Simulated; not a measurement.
# PtCoF6, a composed functional: a self-consistent calculation at fixed positions

Program: an electronic-structure code (development build), plane waves with its own PAW datasets. The cell matches entry 1536613 of the Crystallography Open Database, at 1.022 times its volume per atom.

## Input

Lengths are in Å, energies in eV and positions fractional. Keys for the starting density, mixing and convergence are left out.

```yaml
crystal:
  lattice:
    - [5.036657, 0.0, 0.0]
    - [-2.518328, 4.361876, 0.0]
    - [0.0, -2.907914, 4.637079]
  atoms:
    - { symbol: Pt, position: [0.0, 0.0, 0.0] }
    - { symbol: Co, position: [0.5, 0.0, 0.5] }
    - { symbol: F, position: [0.236, 0.876, 0.751] }
    - { symbol: F, position: [0.875, 0.111, 0.751] }
    - { symbol: F, position: [0.64, 0.515, 0.751] }
    - { symbol: F, position: [0.764, 0.124, 0.249] }
    - { symbol: F, position: [0.125, 0.889, 0.249] }
    - { symbol: F, position: [0.36, 0.485, 0.249] }
kpoints:
  mp_grid: { grid: [4, 5, 4], shift: [0.5, 0.0, 0.0] }
magnetization:
  spin_polarized: false
scf:
  occupations: { method: gaussian, width: 0.1142 }
  lower_state_search: "off"
hamiltonian:
  pseudopotentials: { kind: paw }
  xc: { exchange: r2scan, correlation: pbesol }
basis:
  ecutwfc: 500
```

## Result

- Free energy: -22549.6247 eV per cell, -2818.7031 eV per atom (its zero depends on the PAW datasets)
- Energy extrapolated to zero smearing: -22549.6061 eV per cell
- Valence electrons: 77
- k-points at the start of the run: 40
- Spin: not polarised

Electrons near each atom are the smooth valence density's integral over a sphere (radii in Å: Pt 1.40, Co 1.39, F 0.96). The spheres may overlap, only waves up to 11 Å⁻¹ are summed, and the values aren't ionic charges.

| Atom | Electrons |
|---|---|
| Pt 1 | 17.85 |
| Co 2 | 16.55 |
| F 3 | 6.79 |
| F 4 | 6.79 |
| F 5 | 6.79 |
| F 6 | 6.79 |
| F 7 | 6.79 |
| F 8 | 6.79 |

Long-wave Fourier components of the smooth valence density, as its integral over the cell times exp(-iG·r), in electrons:

| h k l | d, Å | Re | Im |
|---|---|---|---|
| 0 0 1 | 4.637 | -0.30 | 0.00 |
| 0 1 -1 | 4.162 | 1.14 | 0.00 |
| 1 0 0 | 4.162 | 1.14 | 0.00 |
| 1 -1 0 | 4.162 | 1.14 | 0.00 |
| 0 1 0 | 3.695 | 31.5 | 0.00 |
| 1 0 -1 | 3.695 | 31.5 | 0.00 |
| 1 -1 1 | 3.695 | 31.5 | 0.00 |
| 1 -1 -1 | 2.719 | 16.5 | 0.00 |
| 0 1 -2 | 2.719 | 16.5 | 0.00 |
| 1 0 1 | 2.719 | 16.5 | 0.00 |
| 1 1 -1 | 2.518 | 6.77 | 0.00 |
| 2 -1 0 | 2.518 | 6.77 | 0.00 |
| 1 -2 1 | 2.518 | 6.77 | 0.00 |
| 0 1 1 | 2.346 | -4.03 | 0.00 |

This state isn't known to be the ground state.
